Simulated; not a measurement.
# Tl4Ni4O12, PBE +U: a self-consistent calculation at fixed positions

Program: an electronic-structure code (development build), plane waves with its own PAW datasets. The cell is a known structure type with other elements put in, at an estimated volume. It was generated, and needn't be a real material.

## Input

Lengths are in Å, energies in eV and positions fractional. Keys for the starting density, mixing and convergence are left out.

```yaml
crystal:
  lattice:
    - [0.0, 9.52319781, 0.0]
    - [5.49822962, 0.0, 0.0]
    - [0.0, -3.1743996, 4.56124671]
  atoms:
    - { symbol: Tl, position: [0.0, 0.0, 0.0] }
    - { symbol: Tl, position: [0.5, 0.5, 0.0] }
    - { symbol: Tl, position: [0.0, 0.5, 0.5] }
    - { symbol: Tl, position: [0.5, 0.0, 0.5] }
    - { symbol: Ni, position: [0.22083, 0.0, 0.66249], spin: 2.0 }
    - { symbol: Ni, position: [0.72083, 0.5, 0.66249], spin: 2.0 }
    - { symbol: Ni, position: [0.22083, 0.5, 0.16249], spin: 2.0 }
    - { symbol: Ni, position: [0.72083, 0.0, 0.16249], spin: 2.0 }
    - { symbol: O, position: [0.46151, 0.93935, 0.85798] }
    - { symbol: O, position: [0.96151, 0.43935, 0.85798] }
    - { symbol: O, position: [0.16791, 0.76705, 0.85798] }
    - { symbol: O, position: [0.66791, 0.26705, 0.85798] }
    - { symbol: O, position: [0.22856, 0.2936, 0.85798] }
    - { symbol: O, position: [0.72856, 0.7936, 0.85798] }
    - { symbol: O, position: [0.22856, 0.2064, 0.35798] }
    - { symbol: O, position: [0.72856, 0.7064, 0.35798] }
    - { symbol: O, position: [0.46151, 0.56065, 0.35798] }
    - { symbol: O, position: [0.96151, 0.06065, 0.35798] }
    - { symbol: O, position: [0.16791, 0.73295, 0.35798] }
    - { symbol: O, position: [0.66791, 0.23295, 0.35798] }
kpoints:
  mp_grid: { grid: [3, 4, 4], shift: [0.0, 0.5, 0.0] }
magnetization:
  spin_polarized: true
scf:
  occupations: { method: fermi_dirac }
hamiltonian:
  pseudopotentials: { kind: paw }
  xc: pbe
  hubbard:
    projectors: all-electron-ortho-atomic
    sites: [{ species: Ni, l: d, u_eff: 1.48 }]
basis:
  ecutwfc: 420
```

## Result

- Free energy: -75922.2436 eV per cell, -3796.1122 eV per atom (its zero depends on the PAW datasets)
- Energy extrapolated to zero smearing: -75922.1715 eV per cell
- Valence electrons: 196
- k-points at the start of the run: 14
- Spin: collinear
- Total spin moment of the cell: about 3.9 μB

Electrons near each atom are the smooth valence density's integral over a sphere (radii in Å: Tl 1.40, Ni 1.38, O 0.95). The spheres may overlap, only waves up to 11 Å⁻¹ are summed, and the values aren't ionic charges. The spin moments are the program's own, from other spheres that don't overlap.

| Atom | Electrons | Spin moment, μB |
|---|---|---|
| Tl 1 | 11.18 | 0.00 |
| Tl 2 | 11.18 | 0.00 |
| Tl 3 | 11.18 | 0.00 |
| Tl 4 | 11.18 | 0.00 |
| Ni 5 | 18.10 | 0.90 |
| Ni 6 | 18.10 | 0.90 |
| Ni 7 | 18.10 | 0.90 |
| Ni 8 | 18.10 | 0.90 |
| O 9 | 5.57 | 0.01 |
| O 10 | 5.57 | 0.01 |
| O 11 | 5.57 | 0.01 |
| O 12 | 5.57 | 0.01 |
| O 13 | 5.57 | 0.01 |
| O 14 | 5.57 | 0.01 |
| O 15 | 5.57 | 0.01 |
| O 16 | 5.57 | 0.01 |
| O 17 | 5.57 | 0.01 |
| O 18 | 5.57 | 0.01 |
| O 19 | 5.57 | 0.01 |
| O 20 | 5.57 | 0.01 |

Long-wave Fourier components of the smooth valence density, as its integral over the cell times exp(-iG·r), in electrons:

| h k l | d, Å | Re | Im |
|---|---|---|---|
| 1 1 -1 | 3.908 | -33.0 | 34.6 |
| 1 -1 -1 | 3.908 | -33.0 | 34.6 |
| 2 0 0 | 3.908 | -33.0 | -34.6 |
| 1 1 1 | 2.778 | 55.0 | 22.4 |
| 1 -1 1 | 2.778 | 55.0 | 22.4 |
| 2 0 -2 | 2.778 | 55.0 | -22.4 |
| 0 2 0 | 2.749 | 57.8 | 0.00 |
| 3 1 -1 | 2.749 | 57.8 | 0.00 |
| 3 -1 -1 | 2.749 | 57.8 | 0.00 |
| 0 2 1 | 2.354 | -16.2 | 13.0 |
| 0 2 -1 | 2.354 | 16.2 | 13.0 |
| 3 1 -2 | 2.354 | -16.2 | -13.0 |
| 3 -1 -2 | 2.354 | 16.2 | 13.0 |
| 3 1 0 | 2.354 | 16.2 | -13.0 |

This state isn't known to be the ground state.
